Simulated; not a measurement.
# CaF6Pd, RPBE: a self-consistent calculation at fixed positions

Program: an electronic-structure code (development build), plane waves with its own PAW datasets. The cell is disordered. It was generated, and needn't be a real material.

## Input

Lengths are in Å, energies in eV and positions fractional. Keys for the starting density, mixing and convergence are left out.

```yaml
crystal:
  lattice:
    - [4.583544, -0.611516, -0.877204]
    - [-0.900795, 5.212247, 0.132043]
    - [-0.000705, 0.507122, 5.146937]
  atoms:
    - { symbol: Ca, position: [0.670862, 0.387406, 0.716364] }
    - { symbol: F, position: [0.827525, 0.583794, 0.220383] }
    - { symbol: F, position: [0.408881, 0.649084, 0.016503] }
    - { symbol: F, position: [0.169799, 0.843894, 0.774766] }
    - { symbol: F, position: [0.14135, 0.153555, 0.918984] }
    - { symbol: F, position: [0.75819, 0.88835, 0.889125] }
    - { symbol: F, position: [0.448252, 0.829766, 0.551314] }
    - { symbol: Pd, position: [0.944201, 0.055246, 0.348993] }
kpoints:
  mp_grid: { grid: [4, 4, 4], shift: [0.5, 0.5, 0.0] }
magnetization:
  spin_polarized: false
scf:
  occupations: { method: fermi_dirac, width: 0.0251 }
  lower_state_search: "off"
hamiltonian:
  pseudopotentials: { kind: paw }
  xc: rpbe
basis:
  ecutwfc: 420
```

## Result

- Free energy: -13653.5845 eV per cell, -1706.6981 eV per atom (its zero depends on the PAW datasets)
- Energy extrapolated to zero smearing: -13653.5675 eV per cell
- Valence electrons: 70
- k-points at the start of the run: 32
- Spin: not polarised

Electrons near each atom are the smooth valence density's integral over a sphere (radii in Å: Ca 1.40, F 0.96, Pd 1.40). The spheres may overlap, only waves up to 11 Å⁻¹ are summed, and the values aren't ionic charges.

| Atom | Electrons |
|---|---|
| Ca 1 | 8.11 |
| F 2 | 6.57 |
| F 3 | 6.46 |
| F 4 | 6.50 |
| F 5 | 6.57 |
| F 6 | 6.52 |
| F 7 | 6.55 |
| Pd 8 | 16.67 |

Long-wave Fourier components of the smooth valence density, as its integral over the cell times exp(-iG·r), in electrons:

| h k l | d, Å | Re | Im |
|---|---|---|---|
| 0 0 1 | 5.058 | 2.65 | 3.57 |
| 0 1 0 | 5.039 | 14.3 | 8.34 |
| 1 0 0 | 4.426 | 9.22 | 7.21 |
| 1 -1 0 | 3.918 | 12.6 | 5.87 |
| 0 1 1 | 3.695 | -9.19 | 2.49 |
| 1 0 -1 | 3.655 | -8.91 | 7.63 |
| 0 1 -1 | 3.457 | -3.73 | 3.52 |
| 1 -1 -1 | 3.456 | -1.54 | 8.15 |
| 1 0 1 | 3.080 | 5.33 | -15.1 |
| 1 1 0 | 2.940 | 16.5 | -13.3 |
| 1 -1 1 | 2.831 | 13.3 | -6.59 |
| 1 1 -1 | 2.628 | -5.87 | -0.06 |
| 0 0 2 | 2.529 | -4.74 | 12.2 |
| 0 2 0 | 2.519 | 4.09 | -1.88 |

This state isn't known to be the ground state.
